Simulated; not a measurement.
# H8V2Tm2, r2SCAN: a self-consistent calculation at fixed positions

Program: an electronic-structure code (development build), plane waves with its own PAW datasets. The cell is a known structure type with other elements put in, then strained and with its atoms displaced. It was generated, and needn't be a real material.

## Input

Lengths are in Å, energies in eV and positions fractional. Keys for the starting density, mixing and convergence are left out.

```yaml
crystal:
  lattice:
    - [-3.341413, 3.343788, 3.060588]
    - [3.371417, -3.343648, 3.094335]
    - [3.461881, 3.464116, -3.06043]
  atoms:
    - { symbol: H, position: [0.495869, 0.308884, 0.146909] }
    - { symbol: H, position: [0.089285, 0.402439, 0.302904] }
    - { symbol: H, position: [0.187328, 0.360928, 0.787008] }
    - { symbol: H, position: [0.129583, 0.80893, 0.693553] }
    - { symbol: H, position: [0.241187, 0.931599, 0.32354] }
    - { symbol: H, position: [0.641136, 0.478799, 0.816625] }
    - { symbol: H, position: [0.618953, 0.891116, 0.69636] }
    - { symbol: H, position: [0.640395, 0.810595, 0.2181] }
    - { symbol: V, position: [0.486111, 0.492784, 0.952118] }
    - { symbol: V, position: [0.201432, 0.734868, 0.48498] }
    - { symbol: Tm, position: [0.967235, 0.977888, 0.00512] }
    - { symbol: Tm, position: [0.773423, 0.233614, 0.502833] }
kpoints:
  mp_grid: { grid: [4, 4, 4], shift: [0.0, 0.0, 0.0] }
magnetization:
  spin_polarized: false
scf:
  occupations: { method: fermi_dirac }
  lower_state_search: standard
hamiltonian:
  pseudopotentials: { kind: paw }
  xc: r2scan
basis:
  ecutwfc: 500
```

## Result

- Free energy: -31802.1621 eV per cell, -2650.1802 eV per atom (its zero depends on the PAW datasets)
- Energy extrapolated to zero smearing: -31801.7647 eV per cell
- Valence electrons: 80
- k-points at the start of the run: 36
- Spin: not polarised

Electrons near each atom are the smooth valence density's integral over a sphere (radii in Å: H 0.66, V 1.40, Tm 1.40). The spheres may overlap, only waves up to 11 Å⁻¹ are summed, and the values aren't ionic charges.

| Atom | Electrons |
|---|---|
| H 1 | 0.68 |
| H 2 | 0.75 |
| H 3 | 0.86 |
| H 4 | 0.85 |
| H 5 | 0.74 |
| H 6 | 0.90 |
| H 7 | 0.68 |
| H 8 | 0.73 |
| V 9 | 12.82 |
| V 10 | 12.49 |
| Tm 11 | 20.86 |
| Tm 12 | 20.81 |

Long-wave Fourier components of the smooth valence density, as its integral over the cell times exp(-iG·r), in electrons:

| h k l | d, Å | Re | Im |
|---|---|---|---|
| 0 0 1 | 4.908 | -0.44 | 2.04 |
| 1 -1 0 | 4.738 | 1.28 | 4.33 |
| 0 1 0 | 4.595 | 8.93 | -5.83 |
| 0 1 -1 | 4.565 | 5.74 | 13.7 |
| 1 0 0 | 4.564 | 13.1 | 10.9 |
| 1 0 -1 | 4.550 | 2.85 | -1.34 |
| 1 -1 -1 | 3.415 | 51.9 | -4.11 |
| 1 -1 1 | 3.402 | 51.0 | 1.73 |
| 1 1 -1 | 3.077 | -0.29 | 2.12 |
| 0 1 1 | 2.776 | 6.57 | 5.14 |
| 1 0 1 | 2.766 | 1.01 | -7.11 |
| 0 1 -2 | 2.756 | 10.3 | 0.30 |
| 1 0 -2 | 2.756 | 9.61 | 14.6 |
| 1 -2 0 | 2.713 | 0.30 | -7.04 |

This state isn't known to be the ground state.
